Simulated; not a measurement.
# Br4Zn8N4, PBE: a self-consistent calculation at fixed positions

Program: an electronic-structure code (development build), plane waves with its own PAW datasets. The cell is a slab in vacuum. It was generated, and needn't be a real material.

## Input

Lengths are in Å, energies in eV and positions fractional. Keys for the starting density, mixing and convergence are left out.

```yaml
crystal:
  lattice:
    - [6.316534, 0.0, 0.0]
    - [-0.021749, -6.203742, 0.0]
    - [0.0, 0.0, 23.42213659]
  atoms:
    - { symbol: Br, position: [0.409758, 0.373318, 0.55227438] }
    - { symbol: Br, position: [0.58366, 0.897599, 0.62869423] }
    - { symbol: Br, position: [0.060923, 0.873135, 0.37323705] }
    - { symbol: Br, position: [0.910459, 0.396065, 0.46441387] }
    - { symbol: Zn, position: [0.611609, 0.36328, 0.63709545] }
    - { symbol: Zn, position: [0.356786, 0.85077, 0.52384548] }
    - { symbol: Zn, position: [0.872881, 0.858472, 0.47910144] }
    - { symbol: Zn, position: [0.133386, 0.341747, 0.36290455] }
    - { symbol: Zn, position: [0.511294, 0.648116, 0.41236187] }
    - { symbol: Zn, position: [0.532161, 0.165519, 0.42989412] }
    - { symbol: Zn, position: [0.019873, 0.186175, 0.57319906] }
    - { symbol: Zn, position: [0.959232, 0.67553, 0.59792585] }
    - { symbol: "N", position: [0.445586, 0.396774, 0.37975996] }
    - { symbol: "N", position: [0.558326, 0.891871, 0.45509254] }
    - { symbol: "N", position: [0.075684, 0.895896, 0.54320304] }
    - { symbol: "N", position: [0.95812, 0.395097, 0.62320636] }
kpoints:
  mp_grid: { grid: [3, 3, 1], shift: [0.5, 0.0, 0.0] }
magnetization:
  spin_polarized: false
scf:
  occupations: { method: cold, width: 0.2047 }
  lower_state_search: "off"
hamiltonian:
  pseudopotentials: { kind: paw }
  xc: pbe
efield:
  axis: 3
  dipole_correction: true
basis:
  ecutwfc: 420
```

## Result

- Free energy: -39221.4484 eV per cell, -2451.3405 eV per atom (its zero depends on the PAW datasets)
- Energy extrapolated to zero smearing: -39221.4484 eV per cell
- Valence electrons: 144
- k-points at the start of the run: 5
- Spin: not polarised

Electrons near each atom are the smooth valence density's integral over a sphere (radii in Å: Br 1.40, Zn 1.40, N 1.02). The spheres may overlap, only waves up to 11 Å⁻¹ are summed, and the values aren't ionic charges.

| Atom | Electrons |
|---|---|
| Br 1 | 6.10 |
| Br 2 | 6.01 |
| Br 3 | 5.99 |
| Br 4 | 6.03 |
| Zn 5 | 10.98 |
| Zn 6 | 11.46 |
| Zn 7 | 11.29 |
| Zn 8 | 10.89 |
| Zn 9 | 11.93 |
| Zn 10 | 11.73 |
| Zn 11 | 11.76 |
| Zn 12 | 11.57 |
| N 13 | 4.79 |
| N 14 | 4.94 |
| N 15 | 4.88 |
| N 16 | 4.80 |

Long-wave Fourier components of the smooth valence density, as its integral over the cell times exp(-iG·r), in electrons:

| h k l | d, Å | Re | Im |
|---|---|---|---|
| 0 0 1 | 23.422 | -120 | 1.84 |
| 0 0 2 | 11.711 | 61.8 | -2.37 |
| 0 0 3 | 7.807 | -1.51 | 1.17 |
| 1 0 0 | 6.316 | -0.09 | 2.47 |
| 0 1 0 | 6.204 | -1.34 | -0.94 |
| 1 0 1 | 6.099 | -11.3 | 3.95 |
| 1 0 -1 | 6.099 | 11.6 | -8.11 |
| 0 1 1 | 5.997 | -3.63 | -3.68 |
| 0 1 -1 | 5.997 | -3.07 | -2.45 |
| 0 0 4 | 5.856 | -33.1 | 1.08 |
| 1 0 2 | 5.559 | 11.5 | -14.3 |
| 1 0 -2 | 5.559 | -12.0 | 16.4 |
| 0 1 2 | 5.482 | 14.3 | 12.7 |
| 0 1 -2 | 5.482 | 14.2 | 11.4 |

This state isn't known to be the ground state.
